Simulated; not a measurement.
# Rh2TbGa2, PBE +U: a self-consistent calculation at fixed positions

Program: an electronic-structure code (development build), plane waves with its own PAW datasets. The cell is a known structure type with other elements put in, at an estimated volume. It was generated, and needn't be a real material.

## Input

Lengths are in Å, energies in eV and positions fractional. Keys for the starting density, mixing and convergence are left out.

```yaml
crystal:
  lattice:
    - [0.0, 4.15652222, 0.0]
    - [4.15652222, 0.0, 0.0]
    - [2.07826111, 2.07826111, -5.18269636]
  atoms:
    - { symbol: Rh, position: [0.75, 0.25, 0.5] }
    - { symbol: Rh, position: [0.25, 0.75, 0.5] }
    - { symbol: Tb, position: [0.0, 0.0, 0.0] }
    - { symbol: Ga, position: [0.383, 0.383, 0.234] }
    - { symbol: Ga, position: [0.617, 0.617, 0.766] }
kpoints:
  mp_grid: { grid: [5, 5, 4], shift: [0.0, 0.0, 0.5] }
magnetization:
  spin_polarized: true
scf:
  occupations: { method: fermi_dirac }
hamiltonian:
  pseudopotentials: { kind: paw }
  xc: pbe
  hubbard:
    projectors: all-electron-ortho-atomic
    sites:
      - { species: Rh, l: d, u: 1.6, j: 0.95 }
      - { species: Tb, l: f, u: 5.19, j: 0.65 }
basis:
  ecutwfc: 420
```

## Result

- Free energy: -30318.1802 eV per cell, -6063.6360 eV per atom (its zero depends on the PAW datasets)
- Energy extrapolated to zero smearing: -30318.1382 eV per cell
- Valence electrons: 79
- k-points at the start of the run: 50 (the crystal's symmetry wasn't imposed)
- Spin: collinear
- Total spin moment of the cell: about 6.2 μB

Electrons near each atom are the smooth valence density's integral over a sphere (radii in Å: Rh 1.40, Tb 1.40, Ga 1.40). The spheres may overlap, only waves up to 11 Å⁻¹ are summed, and the values aren't ionic charges. The spin moments are the program's own, from other spheres that don't overlap.

| Atom | Electrons | Spin moment, μB |
|---|---|---|
| Rh 1 | 16.40 | -0.01 |
| Rh 2 | 16.40 | -0.01 |
| Tb 3 | 16.63 | 6.09 |
| Ga 4 | 12.51 | 0.00 |
| Ga 5 | 12.51 | 0.00 |

Long-wave Fourier components of the smooth valence density, as its integral over the cell times exp(-iG·r), in electrons:

| h k l | d, Å | Re | Im |
|---|---|---|---|
| 0 0 1 | 5.183 | -11.2 | 0.00 |
| 0 1 0 | 3.858 | -1.69 | 0.00 |
| 0 1 1 | 3.858 | -1.68 | 0.00 |
| 1 0 0 | 3.858 | -1.68 | 0.00 |
| 1 0 1 | 3.858 | -1.68 | 0.00 |
| 1 1 1 | 2.939 | 8.15 | 0.00 |
| 1 -1 0 | 2.939 | 8.15 | 0.00 |
| 0 1 2 | 2.657 | 20.3 | 0.00 |
| 0 1 -1 | 2.657 | 20.3 | 0.00 |
| 1 0 2 | 2.657 | 20.3 | 0.00 |
| 1 0 -1 | 2.657 | 20.3 | 0.00 |
| 0 0 2 | 2.591 | 12.3 | 0.00 |
| 1 1 0 | 2.557 | 30.0 | 0.00 |
| 1 1 2 | 2.557 | 30.0 | 0.00 |

This state isn't known to be the ground state. An open f shell has many self-consistent states, and a run often ends in a higher one.
